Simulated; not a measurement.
# Zn2Si2O7, r2SCAN: a self-consistent calculation at fixed positions

Program: an electronic-structure code (development build), plane waves with its own PAW datasets. The cell is disordered. It was generated, and needn't be a real material.

## Input

Lengths are in Å, energies in eV and positions fractional. Keys for the starting density, mixing and convergence are left out.

```yaml
crystal:
  lattice:
    - [5.592436, -0.533065, -0.861905]
    - [-0.454228, 4.972874, -0.629862]
    - [1.00661, -0.507504, 4.733127]
  atoms:
    - { symbol: Zn, position: [0.823197, 0.357063, 0.377673] }
    - { symbol: Zn, position: [0.295406, 0.898271, 0.859033] }
    - { symbol: Si, position: [0.857961, 0.603314, 0.936939] }
    - { symbol: Si, position: [0.037545, 0.922462, 0.41441] }
    - { symbol: O, position: [0.206052, 0.555339, 0.133655] }
    - { symbol: O, position: [0.467262, 0.476832, 0.792068] }
    - { symbol: O, position: [0.463646, 0.339014, 0.142224] }
    - { symbol: O, position: [0.425568, 0.145975, 0.467636] }
    - { symbol: O, position: [0.236452, 0.453087, 0.497637] }
    - { symbol: O, position: [0.691048, 0.851325, 0.679097] }
    - { symbol: O, position: [0.634445, 0.8674, 0.285091] }
kpoints:
  mp_grid: { grid: [3, 4, 4], shift: [0.0, 0.0, 0.5] }
magnetization:
  spin_polarized: false
scf:
  occupations: { method: fermi_dirac }
  lower_state_search: "off"
hamiltonian:
  pseudopotentials: { kind: paw }
  xc: r2scan
basis:
  ecutwfc: 500
```

## Result

- Free energy: -11881.5002 eV per cell, -1080.1364 eV per atom (its zero depends on the PAW datasets)
- Energy extrapolated to zero smearing: -11881.3870 eV per cell
- Valence electrons: 74
- k-points at the start of the run: 24
- Spin: not polarised

Electrons near each atom are the smooth valence density's integral over a sphere (radii in Å: Zn 1.40, Si 1.40, O 0.95). The spheres may overlap, only waves up to 11 Å⁻¹ are summed, and the values aren't ionic charges.

| Atom | Electrons |
|---|---|
| Zn 1 | 10.89 |
| Zn 2 | 10.83 |
| Si 3 | 2.89 |
| Si 4 | 2.87 |
| O 5 | 5.36 |
| O 6 | 5.31 |
| O 7 | 5.30 |
| O 8 | 5.33 |
| O 9 | 5.31 |
| O 10 | 5.39 |
| O 11 | 5.35 |

Long-wave Fourier components of the smooth valence density, as its integral over the cell times exp(-iG·r), in electrons:

| h k l | d, Å | Re | Im |
|---|---|---|---|
| 1 0 0 | 5.606 | -13.4 | -5.54 |
| 0 1 0 | 4.825 | -6.13 | -0.37 |
| 0 0 1 | 4.717 | -6.35 | -3.89 |
| 1 -1 0 | 3.966 | -6.71 | -0.49 |
| 0 1 -1 | 3.860 | 11.8 | 1.73 |
| 1 0 1 | 3.659 | 4.46 | -14.6 |
| 1 0 -1 | 3.562 | -10.3 | -5.38 |
| 1 -1 1 | 3.417 | 4.04 | 1.05 |
| 1 1 0 | 3.411 | -2.04 | 1.95 |
| 0 1 1 | 3.034 | -9.17 | 16.8 |
| 1 1 -1 | 2.985 | 2.63 | -3.08 |
| 2 0 0 | 2.803 | -12.3 | 7.92 |
| 1 -1 -1 | 2.759 | -1.55 | -9.41 |
| 2 -1 0 | 2.601 | -12.8 | 4.77 |

This state isn't known to be the ground state.
